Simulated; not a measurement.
# GeMn2, r2SCAN: a self-consistent calculation at fixed positions

Program: an electronic-structure code (development build), plane waves with its own PAW datasets. The cell is a known structure type with other elements put in, then strained and with its atoms displaced. It was generated, and needn't be a real material.

## Input

Lengths are in Å, energies in eV and positions fractional. Keys for the starting density, mixing and convergence are left out.

```yaml
crystal:
  lattice:
    - [-0.029633, 3.031338, 3.137209]
    - [3.088596, -0.015818, 3.123395]
    - [3.097485, 3.026412, -0.024706]
  atoms:
    - { symbol: Ge, position: [0.022808, 0.009768, 0.010849] }
    - { symbol: Mn, position: [0.270101, 0.252176, 0.206952] }
    - { symbol: Mn, position: [0.718432, 0.753484, 0.740454] }
kpoints:
  mp_grid: { grid: [5, 5, 5], shift: [0.0, 0.0, 0.5] }
magnetization:
  spin_polarized: false
scf:
  occupations: { method: fermi_dirac, width: 0.0242 }
  lower_state_search: "off"
hamiltonian:
  pseudopotentials: { kind: paw }
  xc: r2scan
basis:
  ecutwfc: 500
```

## Result

- Free energy: -12105.5651 eV per cell, -4035.1884 eV per atom (its zero depends on the PAW datasets)
- Energy extrapolated to zero smearing: -12105.5553 eV per cell
- Valence electrons: 44
- k-points at the start of the run: 63
- Spin: not polarised

Electrons near each atom are the smooth valence density's integral over a sphere (radii in Å: Ge 1.40, Mn 1.40). The spheres may overlap, only waves up to 11 Å⁻¹ are summed, and the values aren't ionic charges.

| Atom | Electrons |
|---|---|
| Ge 1 | 13.07 |
| Mn 2 | 14.08 |
| Mn 3 | 14.10 |

Long-wave Fourier components of the smooth valence density, as its integral over the cell times exp(-iG·r), in electrons:

| h k l | d, Å | Re | Im |
|---|---|---|---|
| 1 0 0 | 3.592 | 6.75 | -1.67 |
| 0 0 1 | 3.584 | 13.0 | -0.33 |
| 0 1 0 | 3.571 | 10.6 | -0.65 |
| 1 1 1 | 3.547 | 11.3 | -2.66 |
| 1 1 0 | 3.143 | -11.3 | -2.43 |
| 0 1 1 | 3.108 | -11.0 | -4.40 |
| 1 0 1 | 3.037 | -10.9 | -6.26 |
| 1 0 -1 | 2.223 | 23.7 | -2.66 |
| 1 2 1 | 2.196 | 23.5 | 0.15 |
| 0 1 -1 | 2.188 | 23.8 | -2.90 |
| 2 1 1 | 2.180 | 22.6 | 0.32 |
| 1 -1 0 | 2.179 | 23.7 | 0.22 |
| 1 1 2 | 2.165 | 22.4 | 2.94 |
| 1 1 -1 | 1.894 | 3.13 | -0.49 |

This state isn't known to be the ground state.
